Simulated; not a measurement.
# Se2Tm2, PBE +U: a self-consistent calculation at fixed positions

Program: an electronic-structure code (development build), plane waves with its own PAW datasets. The cell is a known structure type with other elements put in, at an estimated volume. It was generated, and needn't be a real material.

## Input

Lengths are in Å, energies in eV and positions fractional. Keys for the starting density, mixing and convergence are left out.

```yaml
crystal:
  lattice:
    - [0.0, 2.828072, 2.828072]
    - [5.656144, 0.0, 5.656144]
    - [2.828072, 2.828072, 0.0]
  atoms:
    - { symbol: Se, position: [0.5, 0.25, 0.5] }
    - { symbol: Se, position: [0.5, 0.75, 0.5] }
    - { symbol: Tm, position: [0.0, 0.0, 0.0], spin: 2.0 }
    - { symbol: Tm, position: [0.0, 0.5, 0.0], spin: 2.0 }
kpoints:
  mp_grid: { grid: [6, 3, 6], shift: [0.0, 0.5, 0.0] }
magnetization:
  spin_polarized: true
scf:
  occupations: { method: fermi_dirac }
hamiltonian:
  pseudopotentials: { kind: paw }
  xc: pbe
  hubbard:
    projectors: all-electron-ortho-atomic
    sites: [{ species: Tm, l: f, u_eff: 5.4 }]
    double_counting: amf
basis:
  ecutwfc: 420
```

## Result

- Free energy: -36773.6366 eV per cell, -9193.4091 eV per atom (its zero depends on the PAW datasets)
- Energy extrapolated to zero smearing: -36773.5619 eV per cell
- Valence electrons: 78
- k-points at the start of the run: 56 (the crystal's symmetry wasn't imposed)
- Spin: collinear
- Total spin moment of the cell: about 0.7 μB

Electrons near each atom are the smooth valence density's integral over a sphere (radii in Å: Se 1.40, Tm 1.40). The spheres may overlap, only waves up to 11 Å⁻¹ are summed, and the values aren't ionic charges. The spin moments are the program's own, from other spheres that don't overlap.

| Atom | Electrons | Spin moment, μB |
|---|---|---|
| Se 1 | 15.22 | 0.00 |
| Se 2 | 15.22 | 0.00 |
| Tm 3 | 20.77 | 0.31 |
| Tm 4 | 20.77 | 0.31 |

Long-wave Fourier components of the smooth valence density, as its integral over the cell times exp(-iG·r), in electrons:

| h k l | d, Å | Re | Im |
|---|---|---|---|
| 0 2 0 | 3.266 | 9.77 | 0.00 |
| 1 0 0 | 3.266 | 9.77 | 0.00 |
| 1 2 1 | 3.266 | 9.78 | 0.00 |
| 0 0 1 | 3.266 | 9.77 | 0.00 |
| 0 2 1 | 2.828 | 51.2 | 0.00 |
| 1 0 1 | 2.828 | 51.1 | 0.00 |
| 1 2 0 | 2.828 | 51.1 | 0.00 |
| 1 2 2 | 2.000 | 38.6 | 0.00 |
| 1 -2 0 | 2.000 | 38.5 | 0.00 |
| 0 2 -1 | 2.000 | 38.5 | 0.00 |
| 1 0 -1 | 2.000 | 38.5 | 0.00 |
| 1 4 1 | 2.000 | 38.6 | 0.00 |
| 2 2 1 | 2.000 | 38.6 | 0.00 |
| 0 4 1 | 1.705 | 6.33 | 0.00 |

This state isn't known to be the ground state. An open f shell has many self-consistent states, and a run often ends in a higher one.
